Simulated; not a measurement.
# Te2Dy2K2, PBE: a self-consistent calculation at fixed positions

Program: an electronic-structure code (development build), plane waves with its own PAW datasets. The cell is a known structure type with other elements put in, then strained and with its atoms displaced. It was generated, and needn't be a real material.

## Input

Lengths are in Å, energies in eV and positions fractional. Keys for the starting density, mixing and convergence are left out.

```yaml
crystal:
  lattice:
    - [5.038609, 0.146306, -0.058617]
    - [0.146306, 5.156936, 0.008083]
    - [-0.09348, 0.012891, 7.825582]
  atoms:
    - { symbol: Te, position: [0.243864, 0.290575, 0.18958] }
    - { symbol: Te, position: [0.742296, 0.751995, 0.779438] }
    - { symbol: Dy, position: [0.736681, 0.26971, 2.7e-05] }
    - { symbol: Dy, position: [0.252502, 0.763112, 0.99507] }
    - { symbol: K, position: [0.289925, 0.232669, 0.680515] }
    - { symbol: K, position: [0.751622, 0.796211, 0.333682] }
kpoints:
  mp_grid: { grid: [4, 4, 3], shift: [0.0, 0.5, 0.5] }
magnetization:
  spin_polarized: false
scf:
  occupations: { method: fermi_dirac }
  lower_state_search: "off"
hamiltonian:
  pseudopotentials: { kind: paw }
  xc: pbe
basis:
  ecutwfc: 420
```

## Result

- Free energy: -38243.3273 eV per cell, -6373.8879 eV per atom (its zero depends on the PAW datasets)
- Energy extrapolated to zero smearing: -38242.5407 eV per cell
- Valence electrons: 90
- k-points at the start of the run: 24
- Spin: not polarised

Electrons near each atom are the smooth valence density's integral over a sphere (radii in Å: Te 1.40, Dy 1.40, K 1.40). The spheres may overlap, only waves up to 11 Å⁻¹ are summed, and the values aren't ionic charges.

| Atom | Electrons |
|---|---|
| Te 1 | 14.29 |
| Te 2 | 14.25 |
| Dy 3 | 18.08 |
| Dy 4 | 18.07 |
| K 5 | 7.88 |
| K 6 | 7.86 |

Long-wave Fourier components of the smooth valence density, as its integral over the cell times exp(-iG·r), in electrons:

| h k l | d, Å | Re | Im |
|---|---|---|---|
| 0 0 1 | 7.824 | 37.6 | 1.69 |
| 0 1 0 | 5.151 | -1.08 | 0.27 |
| 1 0 0 | 5.031 | -3.44 | 0.18 |
| 0 1 1 | 4.310 | -15.1 | -0.39 |
| 0 1 -1 | 4.294 | 9.15 | -4.52 |
| 1 0 -1 | 4.278 | 10.5 | -0.38 |
| 1 0 1 | 4.187 | -12.1 | -5.37 |
| 0 0 2 | 3.912 | 3.86 | -2.25 |
| 1 1 0 | 3.707 | -4.66 | 2.59 |
| 1 -1 0 | 3.500 | 4.10 | -0.47 |
| 1 1 -1 | 3.369 | 23.5 | -1.54 |
| 1 1 1 | 3.332 | 29.7 | -3.00 |
| 1 -1 -1 | 3.218 | -30.7 | -2.98 |
| 1 -1 1 | 3.172 | -20.4 | -1.80 |

This state isn't known to be the ground state.
